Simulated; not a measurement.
# Hg2Cs4S4, r2SCAN: a self-consistent calculation at fixed positions

Program: an electronic-structure code (development build), plane waves with its own PAW datasets. The cell is a known structure type with other elements put in, at an estimated volume. It was generated, and needn't be a real material.

## Input

Lengths are in Å, energies in eV and positions fractional. Keys for the starting density, mixing and convergence are left out.

```yaml
crystal:
  lattice:
    - [7.986502, 0.0, 0.0]
    - [0.0, 10.079801, 0.0]
    - [0.0, 0.0, 4.597003]
  atoms:
    - { symbol: Hg, position: [0.5, 0.5, 0.0] }
    - { symbol: Hg, position: [0.0, 0.0, 0.0] }
    - { symbol: Cs, position: [0.39222, 0.83311, 0.5] }
    - { symbol: Cs, position: [0.60778, 0.16689, 0.5] }
    - { symbol: Cs, position: [0.89222, 0.66689, 0.5] }
    - { symbol: Cs, position: [0.10778, 0.33311, 0.5] }
    - { symbol: S, position: [0.23025, 0.59445, 0.0] }
    - { symbol: S, position: [0.76975, 0.40555, 0.0] }
    - { symbol: S, position: [0.73025, 0.90555, 0.0] }
    - { symbol: S, position: [0.26975, 0.09445, 0.0] }
kpoints:
  mp_grid: { grid: [3, 2, 4], shift: [0.0, 0.0, 0.0] }
magnetization:
  spin_polarized: false
scf:
  occupations: { method: cold, width: 0.0212 }
  lower_state_search: "off"
hamiltonian:
  pseudopotentials: { kind: paw }
  xc: r2scan
basis:
  ecutwfc: 500
```

## Result

- Free energy: -54032.9085 eV per cell, -5403.2908 eV per atom (its zero depends on the PAW datasets)
- Energy extrapolated to zero smearing: -54032.9085 eV per cell
- Valence electrons: 100
- k-points at the start of the run: 12
- Spin: not polarised

Electrons near each atom are the smooth valence density's integral over a sphere (radii in Å: Hg 1.40, Cs 1.40, S 1.32). The spheres may overlap, only waves up to 11 Å⁻¹ are summed, and the values aren't ionic charges.

| Atom | Electrons |
|---|---|
| Hg 1 | 18.68 |
| Hg 2 | 18.68 |
| Cs 3 | 6.69 |
| Cs 4 | 6.69 |
| Cs 5 | 6.69 |
| Cs 6 | 6.69 |
| S 7 | 5.30 |
| S 8 | 5.30 |
| S 9 | 5.30 |
| S 10 | 5.30 |

Long-wave Fourier components of the smooth valence density, as its integral over the cell times exp(-iG·r), in electrons:

| h k l | d, Å | Re | Im |
|---|---|---|---|
| 1 1 0 | 6.260 | 22.7 | 0.00 |
| 1 -1 0 | 6.260 | 22.7 | 0.00 |
| 0 2 0 | 5.040 | 28.6 | 0.00 |
| 0 0 1 | 4.597 | 28.2 | 0.00 |
| 1 2 0 | 4.262 | -4.65 | 0.00 |
| 1 -2 0 | 4.262 | 4.65 | 0.00 |
| 2 0 0 | 3.993 | 18.4 | 0.00 |
| 2 1 0 | 3.712 | -12.7 | 0.00 |
| 2 -1 0 | 3.712 | 12.7 | 0.00 |
| 1 1 1 | 3.705 | 34.1 | 0.00 |
| 1 1 -1 | 3.705 | 34.1 | 0.00 |
| 1 -1 1 | 3.705 | 34.1 | 0.00 |
| 1 -1 -1 | 3.705 | 34.1 | 0.00 |
| 0 2 1 | 3.396 | 39.6 | 0.00 |

This state isn't known to be the ground state.
